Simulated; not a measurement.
# Br4Co4Sc4, r2SCAN: a self-consistent calculation at fixed positions

Program: an electronic-structure code (development build), plane waves with its own PAW datasets. The cell is a known structure type with other elements put in, then strained and with its atoms displaced. It was generated, and needn't be a real material.

## Input

Lengths are in Å, energies in eV and positions fractional. Keys for the starting density, mixing and convergence are left out.

```yaml
crystal:
  lattice:
    - [6.415322, -0.037995, 0.024589]
    - [-1.067392, 6.302893, 0.00161]
    - [0.024978, 0.005745, 6.576669]
  atoms:
    - { symbol: Br, position: [0.092824, 0.296231, 0.133102] }
    - { symbol: Br, position: [0.923971, 0.216611, 0.642168] }
    - { symbol: Br, position: [0.889527, 0.686505, 0.862956] }
    - { symbol: Br, position: [0.049101, 0.853207, 0.428754] }
    - { symbol: Co, position: [0.301128, 0.228784, 0.510456] }
    - { symbol: Co, position: [0.692102, 0.297702, 0.940635] }
    - { symbol: Co, position: [0.686329, 0.768673, 0.53746] }
    - { symbol: Co, position: [0.335083, 0.73806, 0.000523] }
    - { symbol: Sc, position: [0.524082, 0.008432, 0.236339] }
    - { symbol: Sc, position: [0.439022, 0.47582, 0.745586] }
    - { symbol: Sc, position: [0.452049, 0.964449, 0.716406] }
    - { symbol: Sc, position: [0.556016, 0.530632, 0.235542] }
kpoints:
  mp_grid: { grid: [3, 3, 3], shift: [0.5, 0.0, 0.5] }
magnetization:
  spin_polarized: false
scf:
  occupations: { method: fermi_dirac }
  lower_state_search: "off"
hamiltonian:
  pseudopotentials: { kind: paw }
  xc: r2scan
basis:
  ecutwfc: 500
```

## Result

- Free energy: -40258.4682 eV per cell, -3354.8724 eV per atom (its zero depends on the PAW datasets)
- Energy extrapolated to zero smearing: -40258.2002 eV per cell
- Valence electrons: 140
- k-points at the start of the run: 14
- Spin: not polarised

Electrons near each atom are the smooth valence density's integral over a sphere (radii in Å: Br 1.40, Co 1.39, Sc 1.40). The spheres may overlap, only waves up to 11 Å⁻¹ are summed, and the values aren't ionic charges.

| Atom | Electrons |
|---|---|
| Br 1 | 6.03 |
| Br 2 | 6.14 |
| Br 3 | 6.11 |
| Br 4 | 6.15 |
| Co 5 | 16.64 |
| Co 6 | 16.50 |
| Co 7 | 16.72 |
| Co 8 | 16.58 |
| Sc 9 | 9.45 |
| Sc 10 | 9.79 |
| Sc 11 | 9.70 |
| Sc 12 | 9.49 |

Long-wave Fourier components of the smooth valence density, as its integral over the cell times exp(-iG·r), in electrons:

| h k l | d, Å | Re | Im |
|---|---|---|---|
| 0 0 1 | 6.577 | -2.43 | 12.5 |
| 1 0 0 | 6.319 | -41.0 | 0.46 |
| 0 1 0 | 6.296 | -1.09 | 1.37 |
| 1 -1 0 | 4.904 | 5.46 | 1.16 |
| 1 0 1 | 4.574 | -7.81 | -0.07 |
| 0 1 1 | 4.552 | -13.5 | -1.38 |
| 0 1 -1 | 4.544 | -17.4 | 3.26 |
| 1 0 -1 | 4.539 | 1.01 | 4.09 |
| 1 1 0 | 4.118 | -2.64 | -10.9 |
| 1 -1 1 | 3.940 | -42.4 | -1.16 |
| 1 -1 -1 | 3.923 | -45.5 | 2.18 |
| 1 1 1 | 3.500 | 41.8 | -2.24 |
| 1 1 -1 | 3.481 | 45.4 | -6.36 |
| 0 0 2 | 3.288 | 22.5 | -5.02 |

This state isn't known to be the ground state.
